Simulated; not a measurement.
# HgC4F6, r2SCAN: a self-consistent calculation at fixed positions

Program: an electronic-structure code (development build), plane waves with its own PAW datasets. The cell matches entry 4322527 of the Crystallography Open Database, at 1.005 times its volume per atom.

## Input

Lengths are in Å, energies in eV and positions fractional. Keys for the starting density, mixing and convergence are left out.

```yaml
crystal:
  lattice:
    - [4.964773, 0.0, 0.0]
    - [-1.694464, 5.487486, 0.0]
    - [-2.119165, -2.340776, 5.572967]
  atoms:
    - { symbol: Hg, position: [0.0, 0.0, 0.0] }
    - { symbol: C, position: [0.211, 0.131, 0.8091] }
    - { symbol: C, position: [0.789, 0.869, 0.1909] }
    - { symbol: F, position: [0.3881, 0.0127, 0.7443] }
    - { symbol: F, position: [0.6119, 0.9873, 0.2557] }
    - { symbol: C, position: [0.192, 0.324, 0.7372] }
    - { symbol: C, position: [0.808, 0.676, 0.2628] }
    - { symbol: F, position: [0.3306, 0.4104, 0.617] }
    - { symbol: F, position: [0.6694, 0.5896, 0.383] }
    - { symbol: F, position: [0.028, 0.4587, 0.7829] }
    - { symbol: F, position: [0.972, 0.5413, 0.2171] }
kpoints:
  mp_grid: { grid: [4, 4, 3], shift: [0.0, 0.0, 0.0] }
magnetization:
  spin_polarized: false
scf:
  occupations: { method: fermi_dirac }
  lower_state_search: "off"
hamiltonian:
  pseudopotentials: { kind: paw }
  xc: r2scan
basis:
  ecutwfc: 500
```

## Result

- Free energy: -19685.0733 eV per cell, -1789.5521 eV per atom (its zero depends on the PAW datasets)
- Energy extrapolated to zero smearing: -19685.0733 eV per cell
- Valence electrons: 78
- k-points at the start of the run: 26
- Spin: not polarised

Electrons near each atom are the smooth valence density's integral over a sphere (radii in Å: Hg 1.40, C 1.06, F 0.96). The spheres may overlap, only waves up to 11 Å⁻¹ are summed, and the values aren't ionic charges.

| Atom | Electrons |
|---|---|
| Hg 1 | 18.91 |
| C 2 | 4.86 |
| C 3 | 4.86 |
| F 4 | 6.85 |
| F 5 | 6.85 |
| C 6 | 5.65 |
| C 7 | 5.65 |
| F 8 | 6.92 |
| F 9 | 6.92 |
| F 10 | 6.88 |
| F 11 | 6.88 |

Long-wave Fourier components of the smooth valence density, as its integral over the cell times exp(-iG·r), in electrons:

| h k l | d, Å | Re | Im |
|---|---|---|---|
| 0 0 1 | 5.573 | 11.6 | 0.00 |
| 0 1 0 | 5.059 | 7.95 | 0.00 |
| 0 1 -1 | 4.778 | 4.55 | 0.00 |
| 1 0 -1 | 4.458 | -4.74 | 0.00 |
| 1 0 0 | 4.264 | 15.7 | 0.00 |
| 1 -1 0 | 4.239 | 15.6 | 0.00 |
| 1 -1 -1 | 3.570 | 7.93 | 0.00 |
| 1 -1 1 | 3.207 | 4.09 | 0.00 |
| 0 1 1 | 3.183 | 33.6 | 0.00 |
| 1 1 -1 | 3.157 | 7.47 | 0.00 |
| 1 0 -2 | 3.014 | 14.7 | 0.00 |
| 0 1 -2 | 2.976 | 12.7 | 0.00 |
| 1 0 1 | 2.839 | 40.4 | 0.00 |
| 0 0 2 | 2.787 | -13.7 | 0.00 |

This state isn't known to be the ground state.
